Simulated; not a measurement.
# Be2V2Ca, PBE: a self-consistent calculation at fixed positions

Program: an electronic-structure code (development build), plane waves with its own PAW datasets. The cell is a known structure type with other elements put in, then strained and with its atoms displaced. It was generated, and needn't be a real material.

## Input

Lengths are in Å, energies in eV and positions fractional. Keys for the starting density, mixing and convergence are left out.

```yaml
crystal:
  lattice:
    - [1.825396, 3.251784, -0.077675]
    - [-1.932973, 3.313894, -0.031617]
    - [-0.077972, -0.106823, 6.290123]
  atoms:
    - { symbol: Be, position: [0.334136, 0.333585, 0.638759] }
    - { symbol: Be, position: [0.656246, 0.65831, 0.362363] }
    - { symbol: V, position: [0.341362, 0.32394, 0.265647] }
    - { symbol: V, position: [0.635758, 0.681041, 0.739039] }
    - { symbol: Ca, position: [0.028714, 0.001328, 0.997131] }
kpoints:
  mp_grid: { grid: [6, 5, 3], shift: [0.5, 0.0, 0.0] }
magnetization:
  spin_polarized: false
scf:
  occupations: { method: fermi_dirac }
  lower_state_search: "off"
hamiltonian:
  pseudopotentials: { kind: paw }
  xc: pbe
basis:
  ecutwfc: 420
```

## Result

- Free energy: -7820.4771 eV per cell, -1564.0954 eV per atom (its zero depends on the PAW datasets)
- Energy extrapolated to zero smearing: -7820.3722 eV per cell
- Valence electrons: 40
- k-points at the start of the run: 45
- Spin: not polarised

Electrons near each atom are the smooth valence density's integral over a sphere (radii in Å: Be 1.31, V 1.40, Ca 1.40). The spheres may overlap, only waves up to 11 Å⁻¹ are summed, and the values aren't ionic charges.

| Atom | Electrons |
|---|---|
| Be 1 | 2.13 |
| Be 2 | 2.13 |
| V 3 | 12.17 |
| V 4 | 12.18 |
| Ca 5 | 8.88 |

Long-wave Fourier components of the smooth valence density, as its integral over the cell times exp(-iG·r), in electrons:

| h k l | d, Å | Re | Im |
|---|---|---|---|
| 0 0 1 | 6.286 | 4.47 | 0.19 |
| 0 1 0 | 3.308 | -2.36 | 0.05 |
| 1 1 0 | 3.280 | -2.72 | -1.62 |
| 1 0 0 | 3.213 | -5.34 | -1.84 |
| 0 0 2 | 3.143 | -11.4 | 0.71 |
| 1 1 -1 | 2.950 | -7.30 | -2.04 |
| 0 1 1 | 2.933 | -7.41 | 0.51 |
| 0 1 -1 | 2.921 | 20.3 | -0.17 |
| 1 0 -1 | 2.907 | 18.6 | 0.10 |
| 1 1 1 | 2.868 | 19.6 | -0.34 |
| 1 0 1 | 2.817 | -5.53 | -1.50 |
| 1 1 -2 | 2.309 | 12.0 | -0.29 |
| 1 0 -2 | 2.292 | 10.5 | -0.29 |
| 0 1 2 | 2.284 | 11.8 | -0.24 |

This state isn't known to be the ground state.
